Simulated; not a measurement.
# Ge2BaAl2, ωPBEh: a self-consistent calculation at fixed positions

Program: an electronic-structure code (development build), plane waves with its own PAW datasets. The cell is strained, with displaced atoms. It was generated, and needn't be a real material.

## Input

Lengths are in Å, energies in eV and positions fractional. Keys for the starting density, mixing and convergence are left out.

```yaml
crystal:
  lattice:
    - [0.009473, 4.111622, 0.030578]
    - [4.191561, 0.009473, -0.005844]
    - [2.10991, 2.0114, -6.64617]
  atoms:
    - { symbol: Ge, position: [0.384454, 0.32972, 0.24965] }
    - { symbol: Ge, position: [0.628107, 0.643211, 0.719042] }
    - { symbol: Ba, position: [0.005216, 0.998389, 0.996025] }
    - { symbol: Al, position: [0.741646, 0.1906, 0.498397] }
    - { symbol: Al, position: [0.283088, 0.803735, 0.506833] }
kpoints:
  mp_grid: { grid: [3, 3, 2], shift: [0, 0, 0] }
magnetization:
  spin_polarized: false
scf:
  occupations: { method: fermi_dirac }
hamiltonian:
  pseudopotentials: { kind: paw }
  xc: wpbeh
basis:
  ecutwfc: 420
```

## Result

The hybrid ran on the mesh above. Its free energy and density were then corrected to a 5×5×3 mesh, by adding the change that a PBE run showed between the two meshes.

- Free energy: -15619.4779 eV per cell, -3123.8956 eV per atom (its zero depends on the PAW datasets)
- Valence electrons: 44
- k-points at the start of the run: 10
- Spin: not polarised

Electrons near each atom are the smooth valence density's integral over a sphere (radii in Å: Ge 1.40, Ba 1.40, Al 1.40). The spheres may overlap, only waves up to 11 Å⁻¹ are summed, and the values aren't ionic charges.

| Atom | Electrons |
|---|---|
| Ge 1 | 13.12 |
| Ge 2 | 13.26 |
| Ba 3 | 7.34 |
| Al 4 | 2.25 |
| Al 5 | 2.29 |

Long-wave Fourier components of the smooth valence density, as its integral over the cell times exp(-iG·r), in electrons:

| h k l | d, Å | Re | Im |
|---|---|---|---|
| 0 0 1 | 6.658 | 0.92 | -0.01 |
| 0 1 1 | 4.001 | -12.9 | -3.02 |
| 0 1 0 | 3.995 | -6.36 | -0.98 |
| 1 0 0 | 3.945 | -11.4 | 0.50 |
| 1 0 1 | 3.912 | -8.41 | -0.90 |
| 0 0 2 | 3.329 | -14.4 | -3.79 |
| 0 1 2 | 3.052 | 17.2 | 4.03 |
| 0 1 -1 | 3.043 | 20.4 | -0.27 |
| 1 0 -1 | 3.039 | 18.4 | -2.24 |
| 1 0 2 | 2.994 | 19.3 | 2.66 |
| 1 1 1 | 2.942 | 21.5 | 2.84 |
| 1 -1 0 | 2.928 | 21.0 | -2.37 |
| 1 1 0 | 2.700 | -0.13 | -0.28 |
| 1 -1 -1 | 2.693 | 5.46 | -0.77 |

This state isn't known to be the ground state.
